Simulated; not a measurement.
# Se4Y4F4, PBE: a self-consistent calculation at fixed positions

Program: an electronic-structure code (development build), plane waves with its own PAW datasets. The cell is disordered. It was generated, and needn't be a real material.

## Input

Lengths are in Å, energies in eV and positions fractional. Keys for the starting density, mixing and convergence are left out.

```yaml
crystal:
  lattice:
    - [5.860195, 0.387789, 1.487494]
    - [-0.09798, 7.330369, -0.312069]
    - [-1.098787, -0.638914, 6.558141]
  atoms:
    - { symbol: Se, position: [0.465882, 0.18973, 0.704003] }
    - { symbol: Se, position: [0.291973, 0.693742, 0.309804] }
    - { symbol: Se, position: [0.5645, 0.664663, 0.915409] }
    - { symbol: Se, position: [0.485382, 0.350496, 0.127167] }
    - { symbol: "Y", position: [0.03805, 0.462142, 0.937277] }
    - { symbol: "Y", position: [0.76942, 0.574328, 0.454191] }
    - { symbol: "Y", position: [0.148667, 0.954925, 0.97478] }
    - { symbol: "Y", position: [0.965228, 0.10457, 0.509443] }
    - { symbol: F, position: [0.54064, 0.040865, 0.1494] }
    - { symbol: F, position: [0.415915, 0.984896, 0.399926] }
    - { symbol: F, position: [0.781216, 0.868641, 0.761765] }
    - { symbol: F, position: [0.293911, 0.657351, 0.684706] }
kpoints:
  mp_grid: { grid: [3, 3, 3], shift: [0.5, 0.5, 0.0] }
magnetization:
  spin_polarized: false
scf:
  occupations: { method: fermi_dirac }
  lower_state_search: "off"
hamiltonian:
  pseudopotentials: { kind: paw }
  xc: pbe
basis:
  ecutwfc: 420
```

## Result

- Free energy: -40504.8472 eV per cell, -3375.4039 eV per atom (its zero depends on the PAW datasets)
- Energy extrapolated to zero smearing: -40504.6890 eV per cell
- Valence electrons: 136
- k-points at the start of the run: 14
- Spin: not polarised

Electrons near each atom are the smooth valence density's integral over a sphere (radii in Å: Se 1.40, Y 1.40, F 0.96). The spheres may overlap, only waves up to 11 Å⁻¹ are summed, and the values aren't ionic charges.

| Atom | Electrons |
|---|---|
| Se 1 | 14.77 |
| Se 2 | 14.79 |
| Se 3 | 14.78 |
| Se 4 | 14.71 |
| Y 5 | 8.68 |
| Y 6 | 8.63 |
| Y 7 | 8.60 |
| Y 8 | 8.64 |
| F 9 | 6.61 |
| F 10 | 6.61 |
| F 11 | 6.62 |
| F 12 | 6.63 |

Long-wave Fourier components of the smooth valence density, as its integral over the cell times exp(-iG·r), in electrons:

| h k l | d, Å | Re | Im |
|---|---|---|---|
| 0 1 0 | 7.261 | -2.95 | 9.21 |
| 0 0 1 | 6.597 | 9.25 | 3.70 |
| 1 0 0 | 6.033 | -34.9 | -12.7 |
| 0 1 -1 | 5.259 | -11.8 | -4.45 |
| 1 1 0 | 4.762 | 7.10 | 2.79 |
| 1 0 1 | 4.646 | -20.8 | 4.90 |
| 0 1 1 | 4.577 | -8.56 | 4.12 |
| 1 -1 0 | 4.527 | -1.39 | -6.74 |
| 1 0 -1 | 4.280 | 0.09 | -5.30 |
| 1 -1 1 | 4.021 | 9.20 | 13.1 |
| 1 1 -1 | 3.910 | -0.01 | 15.2 |
| 1 1 1 | 3.814 | -3.76 | -11.5 |
| 0 2 0 | 3.630 | -3.15 | -21.4 |
| 1 -1 -1 | 3.499 | 14.8 | -14.7 |

This state isn't known to be the ground state.
